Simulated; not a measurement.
# GeBr2, a composed functional: a self-consistent calculation at fixed positions

Program: an electronic-structure code (development build), plane waves with its own PAW datasets. The cell is a known structure type with other elements put in, then strained and with its atoms displaced. It was generated, and needn't be a real material.

## Input

Lengths are in Å, energies in eV and positions fractional. Keys for the starting density, mixing and convergence are left out.

```yaml
crystal:
  lattice:
    - [1.848581, 3.386056, -0.074759]
    - [-1.882867, 3.405851, -0.047354]
    - [-0.045056, -0.115909, 6.334092]
  atoms:
    - { symbol: Ge, position: [0.97157, 0.008848, 0.037229] }
    - { symbol: Br, position: [0.28971, 0.396084, 0.280005] }
    - { symbol: Br, position: [0.768019, 0.609561, 0.75494] }
kpoints:
  mp_grid: { grid: [3, 3, 2], shift: [0, 0, 0] }
magnetization:
  spin_polarized: false
scf:
  occupations: { method: methfessel_paxton, width: 0.0109 }
hamiltonian:
  pseudopotentials: { kind: paw }
  xc:
    exchange: hjs_pbesol
    correlation: pbesol
    exx: { coeff: 0.154, omega: 0.256 }
basis:
  ecutwfc: 420
```

## Result

The hybrid ran on the mesh above. Its free energy and density were then corrected to a 6×6×3 mesh, by adding the change that a PBEsol run showed between the two meshes.

- Free energy: -9753.8970 eV per cell, -3251.2990 eV per atom (its zero depends on the PAW datasets)
- Valence electrons: 28
- k-points at the start of the run: 10
- Spin: not polarised

Electrons near each atom are the smooth valence density's integral over a sphere (radii in Å: Ge 1.40, Br 1.40). The spheres may overlap, only waves up to 11 Å⁻¹ are summed, and the values aren't ionic charges.

| Atom | Electrons |
|---|---|
| Ge 1 | 12.54 |
| Br 2 | 6.10 |
| Br 3 | 6.07 |

Long-wave Fourier components of the smooth valence density, as its integral over the cell times exp(-iG·r), in electrons:

| h k l | d, Å | Re | Im |
|---|---|---|---|
| 0 0 1 | 6.330 | 11.2 | -2.72 |
| 1 1 0 | 3.394 | 6.22 | 1.99 |
| 0 1 0 | 3.285 | 4.80 | -0.47 |
| 1 0 0 | 3.255 | 9.39 | 1.82 |
| 0 0 2 | 3.165 | 2.73 | -3.10 |
| 1 1 -1 | 3.038 | 4.48 | 3.77 |
| 1 1 1 | 2.947 | 13.9 | -2.53 |
| 1 0 -1 | 2.931 | 14.1 | 3.39 |
| 0 1 -1 | 2.921 | 12.9 | 1.97 |
| 0 1 1 | 2.910 | 5.98 | -2.31 |
| 1 0 1 | 2.860 | 4.43 | 0.94 |
| 1 1 -2 | 2.358 | 8.94 | 4.63 |
| 1 0 -2 | 2.304 | 6.36 | 4.94 |
| 0 1 -2 | 2.284 | 9.32 | 3.64 |

This state isn't known to be the ground state.
